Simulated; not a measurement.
# V4Zr2, a composed functional: a self-consistent calculation at fixed positions

Program: an electronic-structure code (development build), plane waves with its own PAW datasets. The cell matches entry 1540829 of the Crystallography Open Database, at 1.050 times its volume per atom.

## Input

Lengths are in Å, energies in eV and positions fractional. Keys for the starting density, mixing and convergence are left out.

```yaml
crystal:
  lattice:
    - [0.0, 3.769668, 3.769668]
    - [3.769668, 0.0, 3.769668]
    - [3.769668, 3.769668, 0.0]
  atoms:
    - { symbol: V, position: [0.625, 0.625, 0.625] }
    - { symbol: V, position: [0.125, 0.625, 0.625] }
    - { symbol: V, position: [0.625, 0.625, 0.125] }
    - { symbol: V, position: [0.625, 0.125, 0.625] }
    - { symbol: Zr, position: [0.0, 0.0, 0.0] }
    - { symbol: Zr, position: [0.25, 0.25, 0.25] }
kpoints:
  mp_grid: { grid: [3, 3, 3], shift: [0, 0, 0] }
magnetization:
  spin_polarized: false
scf:
  occupations: { method: fermi_dirac }
hamiltonian:
  pseudopotentials: { kind: paw }
  xc:
    exchange: pbe
    correlation: pbe
    exx: { coeff: 0.182, omega: 0.145 }
basis:
  ecutwfc: 420
```

## Result

The hybrid ran on the mesh above. Its free energy and density were then corrected to a 4×4×4 mesh, by adding the change that a PBE run showed between the two meshes.

- Free energy: -20014.9909 eV per cell, -3335.8318 eV per atom (its zero depends on the PAW datasets)
- Valence electrons: 76
- k-points at the start of the run: 4
- Spin: not polarised

Electrons near each atom are the smooth valence density's integral over a sphere (radii in Å: V 1.40, Zr 1.40). The spheres may overlap, only waves up to 11 Å⁻¹ are summed, and the values aren't ionic charges.

| Atom | Electrons |
|---|---|
| V 1 | 12.23 |
| V 2 | 12.23 |
| V 3 | 12.23 |
| V 4 | 12.23 |
| Zr 5 | 9.95 |
| Zr 6 | 9.95 |

Long-wave Fourier components of the smooth valence density, as its integral over the cell times exp(-iG·r), in electrons:

| h k l | d, Å | Re | Im |
|---|---|---|---|
| 0 0 1 | 4.353 | -6.32 | 6.32 |
| 0 1 0 | 4.353 | -6.32 | 6.32 |
| 1 0 0 | 4.353 | -6.32 | 6.32 |
| 1 1 1 | 4.353 | -6.32 | -6.32 |
| 0 1 -1 | 2.666 | 10.1 | 0.00 |
| 1 0 -1 | 2.666 | 10.1 | 0.00 |
| 1 1 2 | 2.666 | 10.1 | 0.00 |
| 1 -1 0 | 2.666 | 10.1 | 0.00 |
| 1 2 1 | 2.666 | 10.1 | 0.00 |
| 2 1 1 | 2.666 | 10.1 | 0.00 |
| 0 1 2 | 2.273 | 13.1 | 13.1 |
| 0 2 1 | 2.273 | 13.1 | 13.1 |
| 1 0 2 | 2.273 | 13.1 | 13.1 |
| 1 1 -1 | 2.273 | 13.1 | -13.1 |

This state isn't known to be the ground state.
